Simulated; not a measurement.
# SbTiGd2Si2, a composed functional: a self-consistent calculation at fixed positions

Program: an electronic-structure code (development build), plane waves with its own PAW datasets. The cell is a crystal's, with a point defect. It was generated, and needn't be a real material.

## Input

Lengths are in Å, energies in eV and positions fractional. Keys for the starting density, mixing and convergence are left out.

```yaml
crystal:
  lattice:
    - [4.262572, 0.006127, -0.030886]
    - [0.006127, 4.290022, -0.012733]
    - [-0.058321, -0.024043, 7.953218]
  atoms:
    - { symbol: Sb, position: [0.774347, 0.269397, 0.978978] }
    - { symbol: Ti, position: [0.223538, 0.761044, 0.016261] }
    - { symbol: Gd, position: [0.22253, 0.282879, 0.635185] }
    - { symbol: Gd, position: [0.697683, 0.735109, 0.335806] }
    - { symbol: Si, position: [0.143491, 0.270255, 0.235699] }
    - { symbol: Si, position: [0.736329, 0.675435, 0.775079] }
kpoints:
  mp_grid: { grid: [4, 4, 3], shift: [0.5, 0.5, 0.0] }
magnetization:
  spin_polarized: false
scf:
  occupations: { method: fermi_dirac, width: 0.0477 }
  lower_state_search: "off"
hamiltonian:
  pseudopotentials: { kind: paw }
  xc:
    exchange: { pbe: { weight: 1.0, kappa: 1.03, mu: 0.2023 } }
    correlation: lyp
basis:
  ecutwfc: 420
```

## Result

- Free energy: -28838.6789 eV per cell, -4806.4465 eV per atom (its zero depends on the PAW datasets)
- Energy extrapolated to zero smearing: -28838.6255 eV per cell
- Valence electrons: 71
- k-points at the start of the run: 24
- Spin: not polarised

Electrons near each atom are the smooth valence density's integral over a sphere (radii in Å: Sb 1.40, Ti 1.40, Gd 1.40, Si 1.40). The spheres may overlap, only waves up to 11 Å⁻¹ are summed, and the values aren't ionic charges.

| Atom | Electrons |
|---|---|
| Sb 1 | 13.37 |
| Ti 2 | 10.77 |
| Gd 3 | 15.84 |
| Gd 4 | 15.85 |
| Si 5 | 3.38 |
| Si 6 | 3.43 |

Long-wave Fourier components of the smooth valence density, as its integral over the cell times exp(-iG·r), in electrons:

| h k l | d, Å | Re | Im |
|---|---|---|---|
| 0 0 1 | 7.952 | 6.17 | -1.13 |
| 0 1 0 | 4.290 | -6.14 | -2.07 |
| 1 0 0 | 4.262 | 2.46 | 2.06 |
| 0 0 2 | 3.976 | 7.21 | -0.10 |
| 0 1 -1 | 3.785 | -17.0 | 1.81 |
| 1 0 -1 | 3.780 | -10.1 | 0.23 |
| 0 1 1 | 3.766 | 20.0 | -1.75 |
| 1 0 1 | 3.734 | 17.4 | 7.79 |
| 1 1 0 | 3.028 | -6.23 | -6.94 |
| 1 -1 0 | 3.019 | 5.83 | 5.29 |
| 1 0 -2 | 2.929 | 26.1 | 2.66 |
| 0 1 -2 | 2.925 | 16.6 | -5.71 |
| 0 1 2 | 2.908 | -14.9 | -4.07 |
| 1 0 2 | 2.887 | -19.3 | -6.58 |

This state isn't known to be the ground state.
